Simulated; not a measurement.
# AuZn2Cu, a composed functional: a self-consistent calculation at fixed positions

Program: an electronic-structure code (development build), plane waves with its own PAW datasets. The cell matches entry 1510118 of the Crystallography Open Database, at 0.982 times its volume per atom.

## Input

Lengths are in Å, energies in eV and positions fractional. Keys for the starting density, mixing and convergence are left out.

```yaml
crystal:
  lattice:
    - [0.0, 3.045004, 3.045004]
    - [3.045004, 0.0, 3.045004]
    - [3.045004, 3.045004, 0.0]
  atoms:
    - { symbol: Au, position: [0.0, 0.0, 0.0] }
    - { symbol: Zn, position: [0.25, 0.25, 0.25] }
    - { symbol: Zn, position: [0.75, 0.75, 0.75] }
    - { symbol: Cu, position: [0.5, 0.5, 0.5], spin: 1.0 }
kpoints:
  mp_grid: { grid: [3, 3, 3], shift: [0, 0, 0] }
magnetization:
  spin_polarized: true
scf:
  occupations: { method: fermi_dirac }
hamiltonian:
  pseudopotentials: { kind: paw }
  xc: { exchange: pbesol, correlation: pbesol, exx: { coeff: 0.242 } }
basis:
  ecutwfc: 420
```

## Result

The hybrid ran on the mesh above. Its free energy and density were then corrected to a 5×5×5 mesh, by adding the change that a PBEsol run showed between the two meshes.

- Free energy: -26227.0844 eV per cell, -6556.7711 eV per atom (its zero depends on the PAW datasets)
- Valence electrons: 62
- k-points at the start of the run: 4
- Spin: collinear
- Total spin moment of the cell: about 0.3 μB

Electrons near each atom are the smooth valence density's integral over a sphere (radii in Å: Au 1.40, Zn 1.40, Cu 1.40). The spheres may overlap, only waves up to 11 Å⁻¹ are summed, and the values aren't ionic charges. The spin moments are the program's own, from other spheres that don't overlap.

| Atom | Electrons | Spin moment, μB |
|---|---|---|
| Au 1 | 18.12 | 0.03 |
| Zn 2 | 11.45 | 0.03 |
| Zn 3 | 11.45 | 0.03 |
| Cu 4 | 18.59 | 0.04 |

Long-wave Fourier components of the smooth valence density, as its integral over the cell times exp(-iG·r), in electrons:

| h k l | d, Å | Re | Im |
|---|---|---|---|
| 0 0 1 | 3.516 | -2.32 | 0.00 |
| 0 1 0 | 3.516 | -2.32 | 0.00 |
| 1 0 0 | 3.516 | -2.32 | 0.00 |
| 1 1 1 | 3.516 | -2.32 | 0.00 |
| 0 1 1 | 3.045 | 9.56 | 0.00 |
| 1 0 1 | 3.045 | 9.56 | 0.00 |
| 1 1 0 | 3.045 | 9.56 | 0.00 |
| 0 1 -1 | 2.153 | 33.5 | 0.00 |
| 1 0 -1 | 2.153 | 33.5 | 0.00 |
| 1 1 2 | 2.153 | 33.5 | 0.00 |
| 1 2 1 | 2.153 | 33.5 | 0.00 |
| 1 -1 0 | 2.153 | 33.5 | 0.00 |
| 2 1 1 | 2.153 | 33.5 | 0.00 |
| 0 1 2 | 1.836 | -4.66 | 0.00 |

This state isn't known to be the ground state.
